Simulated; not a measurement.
# PbCrO3, a composed functional: a self-consistent calculation at fixed positions

Program: an electronic-structure code (development build), plane waves with its own PAW datasets. The cell is a known structure type with other elements put in, at an estimated volume. It was generated, and needn't be a real material.

## Input

Lengths are in Å, energies in eV and positions fractional. Keys for the starting density, mixing and convergence are left out.

```yaml
crystal:
  lattice:
    - [3.889088, 0.0, 0.0]
    - [0.0, 3.889088, 0.0]
    - [0.0, 0.0, 3.889088]
  atoms:
    - { symbol: Pb, position: [0.0, 0.0, 0.0] }
    - { symbol: Cr, position: [0.5, 0.5, 0.5], spin: 3.0 }
    - { symbol: O, position: [0.0, 0.5, 0.5] }
    - { symbol: O, position: [0.5, 0.0, 0.5] }
    - { symbol: O, position: [0.5, 0.5, 0.0] }
kpoints:
  mp_grid: { grid: [3, 3, 3], shift: [0, 0, 0] }
magnetization:
  spin_polarized: true
scf:
  occupations: { method: cold, width: 0.0651 }
hamiltonian:
  pseudopotentials: { kind: paw }
  xc:
    exchange: pbe
    correlation: pbe
    exx: { coeff: 0.385, omega: 0.334 }
basis:
  ecutwfc: 420
```

## Result

The hybrid ran on the mesh above. Its free energy and density were then corrected to a 5×5×5 mesh, by adding the change that a PBE run showed between the two meshes.

- Free energy: -16989.1118 eV per cell, -3397.8224 eV per atom (its zero depends on the PAW datasets)
- Valence electrons: 46
- Spin: collinear
- Total spin moment of the cell: about 2.0 μB

Electrons near each atom are the smooth valence density's integral over a sphere (radii in Å: Pb 1.40, Cr 1.40, O 0.95). The spheres may overlap, only waves up to 11 Å⁻¹ are summed, and the values aren't ionic charges. The spin moments are the program's own, from other spheres that don't overlap.

| Atom | Electrons | Spin moment, μB |
|---|---|---|
| Pb 1 | 11.75 | -0.02 |
| Cr 2 | 14.21 | 1.87 |
| O 3 | 5.73 | -0.05 |
| O 4 | 5.73 | -0.06 |
| O 5 | 5.73 | -0.05 |

Long-wave Fourier components of the smooth valence density, as its integral over the cell times exp(-iG·r), in electrons:

| h k l | d, Å | Re | Im |
|---|---|---|---|
| 0 0 1 | 3.889 | -6.36 | 0.00 |
| 0 1 0 | 3.889 | -6.38 | 0.00 |
| 1 0 0 | 3.889 | -6.36 | 0.00 |
| 0 1 1 | 2.750 | 11.1 | 0.00 |
| 0 1 -1 | 2.750 | 11.1 | 0.00 |
| 1 0 1 | 2.750 | 11.1 | 0.00 |
| 1 0 -1 | 2.750 | 11.1 | 0.00 |
| 1 1 0 | 2.750 | 11.1 | 0.00 |
| 1 -1 0 | 2.750 | 11.1 | 0.00 |
| 1 1 1 | 2.245 | 8.50 | 0.00 |
| 1 1 -1 | 2.245 | 8.49 | 0.00 |
| 1 -1 1 | 2.245 | 8.50 | 0.00 |
| 1 -1 -1 | 2.245 | 8.49 | 0.00 |
| 0 0 2 | 1.944 | 19.1 | 0.00 |

This state isn't known to be the ground state.
